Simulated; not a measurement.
# Sr2MoFeO6, a composed functional: a self-consistent calculation at fixed positions

Program: an electronic-structure code (development build), plane waves with its own PAW datasets. The cell is disordered. It was generated, and needn't be a real material.

## Input

Lengths are in Å, energies in eV and positions fractional. Keys for the starting density, mixing and convergence are left out.

```yaml
crystal:
  lattice:
    - [4.423098, -0.498233, -1.091699]
    - [0.273104, 5.081238, 1.104231]
    - [-0.377013, -0.27996, 5.840048]
  atoms:
    - { symbol: Sr, position: [0.790073, 0.120978, 0.438228] }
    - { symbol: Sr, position: [0.347599, 0.578317, 0.433295] }
    - { symbol: Mo, position: [0.496404, 0.86852, 0.986985] }
    - { symbol: Fe, position: [0.969927, 0.630778, 0.737638] }
    - { symbol: O, position: [0.343068, 0.261027, 0.096737] }
    - { symbol: O, position: [0.099037, 0.030144, 0.180907] }
    - { symbol: O, position: [0.910442, 0.048512, 0.885161] }
    - { symbol: O, position: [0.973257, 0.756302, 0.057448] }
    - { symbol: O, position: [0.211869, 0.199168, 0.800904] }
    - { symbol: O, position: [0.408016, 0.477397, 0.871278] }
kpoints:
  mp_grid: { grid: [4, 4, 3], shift: [0.5, 0.0, 0.5] }
magnetization:
  spin_polarized: false
scf:
  occupations: { method: methfessel_paxton, width: 0.019 }
  lower_state_search: "off"
hamiltonian:
  pseudopotentials: { kind: paw }
  xc: { exchange: { rpw86: 0.81, pbe: 0.19 }, correlation: pbe }
basis:
  ecutwfc: 420
```

## Result

- Free energy: -20048.2233 eV per cell, -2004.8223 eV per atom (its zero depends on the PAW datasets)
- Energy extrapolated to zero smearing: -20048.2234 eV per cell
- Valence electrons: 86
- k-points at the start of the run: 24
- Spin: not polarised

Electrons near each atom are the smooth valence density's integral over a sphere (radii in Å: Sr 1.40, Mo 1.40, Fe 1.40, O 0.95). The spheres may overlap, only waves up to 11 Å⁻¹ are summed, and the values aren't ionic charges.

| Atom | Electrons |
|---|---|
| Sr 1 | 8.26 |
| Sr 2 | 8.24 |
| Mo 3 | 12.50 |
| Fe 4 | 15.55 |
| O 5 | 5.60 |
| O 6 | 5.61 |
| O 7 | 5.61 |
| O 8 | 5.64 |
| O 9 | 5.63 |
| O 10 | 5.62 |

Long-wave Fourier components of the smooth valence density, as the integral over the cell of the density times exp(-iG·r), in electrons:

| h k l | d, Å | Re | Im |
|---|---|---|---|
| 0 0 1 | 5.546 | 17.7 | 12.0 |
| 0 1 0 | 5.129 | 3.33 | 8.57 |
| 1 0 0 | 4.372 | 8.48 | -8.08 |
| 0 1 1 | 4.053 | 4.15 | -6.39 |
| 1 0 -1 | 4.031 | -2.23 | -16.5 |
| 0 1 -1 | 3.532 | 15.9 | 14.6 |
| 1 -1 -1 | 3.442 | 3.22 | -1.84 |
| 1 -1 0 | 3.434 | 6.63 | 2.20 |
| 1 1 0 | 3.230 | -3.35 | 11.5 |
| 1 0 1 | 3.041 | -5.19 | 3.11 |
| 1 1 -1 | 2.953 | -4.57 | 8.07 |
| 0 0 2 | 2.773 | 0.36 | 6.35 |
| 1 0 -2 | 2.714 | -15.8 | 9.42 |
| 1 1 1 | 2.653 | -12.8 | -13.1 |

This state isn't known to be the ground state. Spin polarisation was switched off, and a magnetic state may lie much lower.
